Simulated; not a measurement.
# Cu4Ag4S4, r2SCAN: a self-consistent calculation at fixed positions

Program: an electronic-structure code (development build), plane waves with its own PAW datasets. The cell matches entry 9011275 of the Crystallography Open Database, at 0.979 times its volume per atom.

## Input

Lengths are in Å, energies in eV and positions fractional. Keys for the starting density, mixing and convergence are left out.

```yaml
crystal:
  lattice:
    - [2.0152354, 3.28524579, -7.91100293]
    - [2.0152354, -3.28524579, 0.0]
    - [2.0152354, 3.28524579, 7.91100293]
  atoms:
    - { symbol: Cu, position: [0.0921, 0.5672, 0.3407] }
    - { symbol: Cu, position: [0.5921, 0.5672, 0.8407] }
    - { symbol: Cu, position: [0.4093, 0.4328, 0.1579] }
    - { symbol: Cu, position: [0.9093, 0.4328, 0.6579] }
    - { symbol: Ag, position: [0.2475, 0.005, 0.7475] }
    - { symbol: Ag, position: [0.7475, 0.005, 0.2475] }
    - { symbol: Ag, position: [0.0025, 0.995, 0.0025] }
    - { symbol: Ag, position: [0.5025, 0.995, 0.5025] }
    - { symbol: S, position: [0.26875, 0.2141, 0.51715] }
    - { symbol: S, position: [0.76875, 0.2141, 0.01715] }
    - { symbol: S, position: [0.23285, 0.7859, 0.98125] }
    - { symbol: S, position: [0.73285, 0.7859, 0.48125] }
kpoints:
  mp_grid: { grid: [3, 5, 3], shift: [0.5, 0.5, 0.5] }
magnetization:
  spin_polarized: true
scf:
  occupations: { method: fermi_dirac }
hamiltonian:
  pseudopotentials: { kind: paw }
  xc: r2scan
basis:
  ecutwfc: 500
```

## Result

- Free energy: -60566.0144 eV per cell, -5047.1679 eV per atom (its zero depends on the PAW datasets)
- Energy extrapolated to zero smearing: -60566.0136 eV per cell
- Valence electrons: 176
- k-points at the start of the run: 16
- Spin: collinear, with every site's spin moment under 0.01 μB

Electrons near each atom are the smooth valence density's integral over a sphere (radii in Å: Cu 1.40, Ag 1.40, S 1.32). The spheres may overlap, only waves up to 11 Å⁻¹ are summed, and the values aren't ionic charges.

| Atom | Electrons |
|---|---|
| Cu 1 | 18.78 |
| Cu 2 | 18.78 |
| Cu 3 | 18.78 |
| Cu 4 | 18.78 |
| Ag 5 | 18.05 |
| Ag 6 | 18.05 |
| Ag 7 | 18.05 |
| Ag 8 | 18.05 |
| S 9 | 5.60 |
| S 10 | 5.60 |
| S 11 | 5.60 |
| S 12 | 5.60 |

Long-wave Fourier components of the smooth valence density, as the integral over the cell of the density times exp(-iG·r), in electrons:

| h k l | d, Å | Re | Im |
|---|---|---|---|
| 2 0 -2 | 3.955 | -20.2 | 1.43 |
| 0 1 0 | 3.436 | 1.81 | 0.00 |
| 1 0 1 | 3.436 | 1.81 | 0.00 |
| 1 -1 1 | 3.285 | 82.9 | 0.00 |
| 0 0 2 | 3.151 | -13.4 | -1.75 |
| 1 1 -1 | 3.151 | -13.4 | 1.75 |
| 1 -1 -1 | 3.151 | 13.4 | -1.75 |
| 2 0 0 | 3.151 | 13.4 | -1.75 |
| 0 1 -2 | 3.034 | 48.4 | 2.76 |
| 2 -1 0 | 3.034 | -48.4 | -2.76 |
| 1 0 -3 | 2.594 | 92.8 | -0.84 |
| 2 1 -2 | 2.594 | 92.8 | -0.84 |
| 2 -1 -2 | 2.594 | 92.8 | -0.84 |
| 3 0 -1 | 2.594 | 92.8 | -0.84 |

This state isn't known to be the ground state.
